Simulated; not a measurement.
# PdIn2, a composed functional: a self-consistent calculation at fixed positions

Program: an electronic-structure code (development build), plane waves with its own PAW datasets. The cell is a known structure type with other elements put in, at an estimated volume. It was generated, and needn't be a real material.

## Input

Lengths are in Å, energies in eV and positions fractional. Keys for the starting density, mixing and convergence are left out.

```yaml
crystal:
  lattice:
    - [0.0, 3.480109, 0.0]
    - [3.480109, 0.0, 0.0]
    - [1.740054, 1.740054, -5.920253]
  atoms:
    - { symbol: Pd, position: [0.0, 0.0, 0.0] }
    - { symbol: In, position: [0.33, 0.33, 0.34] }
    - { symbol: In, position: [0.67, 0.67, 0.66] }
kpoints:
  mp_grid: { grid: [4, 4, 2], shift: [0, 0, 0] }
magnetization:
  spin_polarized: false
scf:
  occupations: { method: fermi_dirac, width: 0.0868 }
hamiltonian:
  pseudopotentials: { kind: paw }
  xc: { preset: r2scan0, exx: 0.234 }
basis:
  ecutwfc: 500
```

## Result

The hybrid ran on the mesh above. Its free energy and density were then corrected to a 5×5×3 mesh, by adding the change that an r2SCAN run showed between the two meshes.

- Free energy: -18207.9712 eV per cell, -6069.3237 eV per atom (its zero depends on the PAW datasets)
- Valence electrons: 44
- k-points at the start of the run: 14
- Spin: not polarised

Electrons near each atom are the smooth valence density's integral over a sphere (radii in Å: Pd 1.40, In 1.40). The spheres may overlap, only waves up to 11 Å⁻¹ are summed, and the values aren't ionic charges.

| Atom | Electrons |
|---|---|
| Pd 1 | 17.07 |
| In 2 | 11.32 |
| In 3 | 11.32 |

Long-wave Fourier components of the smooth valence density, as its integral over the cell times exp(-iG·r), in electrons:

| h k l | d, Å | Re | Im |
|---|---|---|---|
| 0 0 1 | 5.920 | 4.26 | 0.00 |
| 0 1 0 | 3.339 | 4.76 | 0.00 |
| 0 1 1 | 3.339 | 4.76 | 0.00 |
| 1 0 0 | 3.339 | 4.76 | 0.00 |
| 1 0 1 | 3.339 | 4.76 | 0.00 |
| 0 0 2 | 2.960 | 5.34 | 0.00 |
| 0 1 2 | 2.610 | 23.5 | 0.00 |
| 1 0 2 | 2.610 | 23.5 | 0.00 |
| 0 1 -1 | 2.610 | 23.5 | 0.00 |
| 1 0 -1 | 2.610 | 23.5 | 0.00 |
| 1 1 1 | 2.461 | 22.1 | 0.00 |
| 1 -1 0 | 2.461 | 22.1 | 0.00 |
| 1 1 0 | 2.272 | 2.83 | 0.00 |
| 1 -1 1 | 2.272 | 2.83 | 0.00 |

This state isn't known to be the ground state.
